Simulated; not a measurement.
# Pd6B2, r2SCAN: a self-consistent calculation at fixed positions

Program: an electronic-structure code (development build), plane waves with its own PAW datasets. The cell is a known structure type with other elements put in, at an estimated volume. It was generated, and needn't be a real material.

## Input

Lengths are in Å, energies in eV and positions fractional. Keys for the starting density, mixing and convergence are left out.

```yaml
crystal:
  lattice:
    - [4.94795, 0.0, 0.0]
    - [-2.473975, 4.285051, 0.0]
    - [-2.473975, 1.42835, 5.128543]
  atoms:
    - { symbol: Pd, position: [0.40607, 0.24044, 0.25734] }
    - { symbol: Pd, position: [0.75956, 0.90829, 0.25734] }
    - { symbol: Pd, position: [0.09171, 0.59393, 0.25734] }
    - { symbol: Pd, position: [0.59393, 0.75956, 0.74266] }
    - { symbol: Pd, position: [0.24044, 0.09171, 0.74266] }
    - { symbol: Pd, position: [0.90829, 0.40607, 0.74266] }
    - { symbol: B, position: [0.05252, 0.94748, 0.15756] }
    - { symbol: B, position: [0.94748, 0.05252, 0.84244] }
kpoints:
  mp_grid: { grid: [4, 4, 4], shift: [0.0, 0.0, 0.0] }
magnetization:
  spin_polarized: false
scf:
  occupations: { method: fermi_dirac }
  lower_state_search: "off"
hamiltonian:
  pseudopotentials: { kind: paw }
  xc: r2scan
basis:
  ecutwfc: 500
```

## Result

- Free energy: -42221.4368 eV per cell, -5277.6796 eV per atom (its zero depends on the PAW datasets)
- Energy extrapolated to zero smearing: -42221.3868 eV per cell
- Valence electrons: 114
- k-points at the start of the run: 14
- Spin: not polarised

Electrons near each atom are the smooth valence density's integral over a sphere (radii in Å: Pd 1.40, B 1.15). The spheres may overlap, only waves up to 11 Å⁻¹ are summed, and the values aren't ionic charges.

| Atom | Electrons |
|---|---|
| Pd 1 | 17.71 |
| Pd 2 | 17.71 |
| Pd 3 | 17.71 |
| Pd 4 | 17.71 |
| Pd 5 | 17.71 |
| Pd 6 | 17.71 |
| B 7 | 5.77 |
| B 8 | 5.77 |

Long-wave Fourier components of the smooth valence density, as its integral over the cell times exp(-iG·r), in electrons:

| h k l | d, Å | Re | Im |
|---|---|---|---|
| 0 0 1 | 5.128 | -1.73 | 0.00 |
| 0 1 0 | 4.128 | 5.80 | 0.00 |
| 1 0 0 | 4.128 | 5.80 | 0.00 |
| 1 -1 -1 | 4.128 | 5.80 | 0.00 |
| 0 1 1 | 3.744 | 5.65 | 0.00 |
| 1 0 -1 | 3.744 | 5.65 | 0.00 |
| 1 -1 0 | 3.744 | 5.65 | 0.00 |
| 0 1 -1 | 2.862 | -1.89 | 0.00 |
| 1 0 1 | 2.862 | -1.89 | 0.00 |
| 1 -1 -2 | 2.862 | -1.89 | 0.00 |
| 0 0 2 | 2.564 | -61.4 | 0.00 |
| 0 1 2 | 2.499 | -1.92 | 0.00 |
| 1 0 -2 | 2.499 | -1.92 | 0.00 |
| 1 -1 1 | 2.499 | -1.92 | 0.00 |

This state isn't known to be the ground state.
